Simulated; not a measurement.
# Ba2O6MnW, a composed functional: a self-consistent calculation at fixed positions

Program: an electronic-structure code (development build), plane waves with its own PAW datasets. The cell is strained, with displaced atoms. It was generated, and needn't be a real material.

## Input

Lengths are in Å, energies in eV and positions fractional. Keys for the starting density, mixing and convergence are left out.

```yaml
crystal:
  lattice:
    - [0.004466, 4.049543, 4.105504]
    - [4.223168, -0.077328, 4.187297]
    - [4.271173, 4.179341, -0.125332]
  atoms:
    - { symbol: Ba, position: [0.24747, 0.247895, 0.232903] }
    - { symbol: Ba, position: [0.780173, 0.755841, 0.722478] }
    - { symbol: O, position: [0.748269, 0.245407, 0.246278] }
    - { symbol: O, position: [0.231701, 0.745393, 0.251973] }
    - { symbol: O, position: [0.227834, 0.761051, 0.755657] }
    - { symbol: O, position: [0.736018, 0.241025, 0.751512] }
    - { symbol: O, position: [0.271267, 0.253241, 0.753543] }
    - { symbol: O, position: [0.768082, 0.708601, 0.265778] }
    - { symbol: Mn, position: [0.996445, 0.011479, 0.997353] }
    - { symbol: W, position: [0.484399, 0.520333, 0.477228] }
kpoints:
  mp_grid: { grid: [4, 4, 4], shift: [0.5, 0.0, 0.0] }
magnetization:
  spin_polarized: false
scf:
  occupations: { method: fermi_dirac, width: 0.0147 }
  lower_state_search: "off"
hamiltonian:
  pseudopotentials: { kind: paw }
  xc: { exchange: { slater: 0.73, rpw86: 0.27 }, correlation: pbe }
basis:
  ecutwfc: 420
```

## Result

- Free energy: -28919.0839 eV per cell, -2891.9084 eV per atom (its zero depends on the PAW datasets)
- Energy extrapolated to zero smearing: -28919.0800 eV per cell
- Valence electrons: 85
- k-points at the start of the run: 32
- Spin: not polarised

Electrons near each atom are the smooth valence density's integral over a sphere (radii in Å: Ba 1.40, O 0.95, Mn 1.40, W 1.40). The spheres may overlap, only waves up to 11 Å⁻¹ are summed, and the values aren't ionic charges.

| Atom | Electrons |
|---|---|
| Ba 1 | 7.34 |
| Ba 2 | 7.35 |
| O 3 | 5.55 |
| O 4 | 5.60 |
| O 5 | 5.53 |
| O 6 | 5.53 |
| O 7 | 5.56 |
| O 8 | 5.57 |
| Mn 9 | 14.49 |
| W 10 | 12.47 |

Long-wave Fourier components of the smooth valence density, as the integral over the cell of the density times exp(-iG·r), in electrons:

| h k l | d, Å | Re | Im |
|---|---|---|---|
| 0 0 1 | 4.969 | 1.82 | -1.21 |
| 0 1 0 | 4.895 | 1.81 | 0.15 |
| 1 1 1 | 4.774 | 0.12 | -1.48 |
| 1 0 0 | 4.766 | 4.37 | -0.71 |
| 0 1 1 | 4.245 | 21.0 | -0.74 |
| 1 1 0 | 4.205 | 21.1 | 2.31 |
| 1 0 1 | 4.149 | 20.5 | 0.02 |
| 0 1 -1 | 3.029 | 15.4 | -6.12 |
| 1 0 -1 | 3.002 | 15.1 | -0.96 |
| 1 1 2 | 2.985 | 14.8 | 0.30 |
| 1 2 1 | 2.973 | 15.1 | -0.18 |
| 1 -1 0 | 2.949 | 14.4 | -1.41 |
| 2 1 1 | 2.883 | 14.5 | 1.70 |
| 1 1 -1 | 2.580 | 6.08 | 0.35 |

This state isn't known to be the ground state. Spin polarisation was switched off, and a magnetic state may lie much lower.
